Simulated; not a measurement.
# O8P2In2, PBE with spin-orbit coupling: a self-consistent calculation at fixed positions

Program: an electronic-structure code (development build), plane waves with its own PAW datasets. The cell matches entry 2310636 of the Crystallography Open Database, at 0.988 times its volume per atom.

## Input

Lengths are in Å, energies in eV and positions fractional. Keys for the starting density, mixing and convergence are left out.

```yaml
crystal:
  lattice:
    - [2.643003, 3.909235, 0.0]
    - [2.643003, -3.909235, 0.0]
    - [0.0, 0.0, -6.738961]
  atoms:
    - { symbol: O, position: [0.715, 0.765, 0.75] }
    - { symbol: O, position: [0.285, 0.235, 0.25] }
    - { symbol: O, position: [0.765, 0.715, 0.25] }
    - { symbol: O, position: [0.235, 0.285, 0.75] }
    - { symbol: P, position: [0.36, 0.64, 0.75] }
    - { symbol: P, position: [0.64, 0.36, 0.25] }
    - { symbol: In, position: [0.0, 0.0, 0.0] }
    - { symbol: In, position: [0.0, 0.0, 0.5] }
    - { symbol: O, position: [0.246, 0.754, 0.938] }
    - { symbol: O, position: [0.754, 0.246, 0.438] }
    - { symbol: O, position: [0.754, 0.246, 0.062] }
    - { symbol: O, position: [0.246, 0.754, 0.562] }
kpoints:
  mp_grid: { grid: [4, 4, 3], shift: [0.0, 0.0, 0.5] }
magnetization:
  noncollinear: true
  spin_orbit: true
scf:
  occupations: { method: fermi_dirac }
hamiltonian:
  pseudopotentials: { kind: paw_fr }
  xc: pbe
basis:
  ecutwfc: 420
```

## Result

- Free energy: -17253.5536 eV per cell, -1437.7961 eV per atom (its zero depends on the PAW datasets)
- Energy extrapolated to zero smearing: -17253.5536 eV per cell
- Valence electrons: 84
- k-points at the start of the run: 14
- Spin: spinor wavefunctions, with every site's spin moment under 0.01 μB

Electrons near each atom are the smooth valence density's integral over a sphere (radii in Å: O 0.95, P 1.39, In 1.40). The spheres may overlap, only waves up to 11 Å⁻¹ are summed, and the values aren't ionic charges.

| Atom | Electrons |
|---|---|
| O 1 | 5.93 |
| O 2 | 5.93 |
| O 3 | 5.93 |
| O 4 | 5.93 |
| P 5 | 9.49 |
| P 6 | 9.49 |
| In 7 | 11.86 |
| In 8 | 11.86 |
| O 9 | 5.94 |
| O 10 | 5.94 |
| O 11 | 5.94 |
| O 12 | 5.94 |

Long-wave Fourier components of the smooth valence density, as its integral over the cell times exp(-iG·r), in electrons:

| h k l | d, Å | Re | Im |
|---|---|---|---|
| 0 1 0 | 4.379 | 14.8 | 0.00 |
| 1 0 0 | 4.379 | 14.8 | 0.00 |
| 1 -1 0 | 3.909 | 15.7 | 0.00 |
| 0 1 1 | 3.672 | -11.1 | 0.00 |
| 0 1 -1 | 3.672 | 11.1 | 0.00 |
| 1 0 1 | 3.672 | 11.1 | 0.00 |
| 1 0 -1 | 3.672 | -11.1 | 0.00 |
| 1 -1 1 | 3.381 | -9.18 | 0.00 |
| 1 -1 -1 | 3.381 | 9.18 | 0.00 |
| 0 0 2 | 3.369 | 7.03 | 0.00 |
| 0 1 2 | 2.670 | 16.4 | 0.00 |
| 0 1 -2 | 2.670 | 16.4 | 0.00 |
| 1 0 2 | 2.670 | 16.4 | 0.00 |
| 1 0 -2 | 2.670 | 16.4 | 0.00 |

This state isn't known to be the ground state.
